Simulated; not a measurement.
# Ta8, a composed functional: a self-consistent calculation at fixed positions

Program: an electronic-structure code (development build), plane waves with its own PAW datasets. The cell is strained, with displaced atoms. It was generated, and needn't be a real material.

## Input

Lengths are in Å, energies in eV and positions fractional. Keys for the starting density, mixing and convergence are left out.

```yaml
crystal:
  lattice:
    - [-1.683181, 1.687787, 5.06753]
    - [5.071661, -1.686302, 1.696054]
    - [1.695573, 5.069252, 1.691344]
  atoms:
    - { symbol: Ta, position: [0.000668, 0.003374, 0.999363] }
    - { symbol: Ta, position: [0.501215, 0.003473, 0.509019] }
    - { symbol: Ta, position: [0.759798, 0.509018, 0.255519] }
    - { symbol: Ta, position: [0.251084, 0.514962, 0.750905] }
    - { symbol: Ta, position: [0.123421, 0.241631, 0.377804] }
    - { symbol: Ta, position: [0.617291, 0.243935, 0.87126] }
    - { symbol: Ta, position: [0.371278, 0.762308, 0.121079] }
    - { symbol: Ta, position: [0.8749, 0.744854, 0.621809] }
kpoints:
  mp_grid: { grid: [4, 3, 4], shift: [0.5, 0.5, 0.0] }
magnetization:
  spin_polarized: false
scf:
  occupations: { method: methfessel_paxton, width: 0.0333 }
  lower_state_search: "off"
hamiltonian:
  pseudopotentials: { kind: paw }
  xc: { exchange: rpw86, correlation: pbe }
basis:
  ecutwfc: 420
```

## Result

- Free energy: -80036.7918 eV per cell, -10004.5990 eV per atom (its zero depends on the PAW datasets)
- Energy extrapolated to zero smearing: -80036.7918 eV per cell
- Valence electrons: 104
- k-points at the start of the run: 24
- Spin: not polarised

Electrons near each atom are the smooth valence density's integral over a sphere (radii in Å: Ta 1.40). The spheres may overlap, only waves up to 11 Å⁻¹ are summed, and the values aren't ionic charges.

| Atom | Electrons |
|---|---|
| Ta 1 | 11.20 |
| Ta 2 | 11.23 |
| Ta 3 | 11.18 |
| Ta 4 | 11.21 |
| Ta 5 | 11.18 |
| Ta 6 | 11.22 |
| Ta 7 | 11.20 |
| Ta 8 | 11.24 |

Long-wave Fourier components of the smooth valence density, as its integral over the cell times exp(-iG·r), in electrons:

| h k l | d, Å | Re | Im |
|---|---|---|---|
| 0 1 0 | 5.522 | 1.49 | 1.12 |
| 0 0 1 | 4.937 | -0.54 | 0.95 |
| 1 0 0 | 4.933 | 0.44 | -0.42 |
| 1 0 1 | 4.779 | -0.03 | -3.01 |
| 0 1 1 | 3.990 | 0.76 | 0.06 |
| 1 -1 0 | 3.983 | -1.28 | -1.20 |
| 1 1 1 | 3.618 | -0.95 | 1.18 |
| 1 -1 1 | 3.609 | -1.10 | -0.55 |
| 1 1 0 | 3.435 | -0.75 | -0.29 |
| 0 1 -1 | 3.433 | 0.84 | 0.38 |
| 1 0 -1 | 2.881 | -0.46 | 0.42 |
| 1 0 2 | 2.789 | -0.23 | 0.16 |
| 2 0 1 | 2.787 | 1.08 | 1.04 |
| 0 2 0 | 2.761 | -0.02 | -2.80 |

This state isn't known to be the ground state.
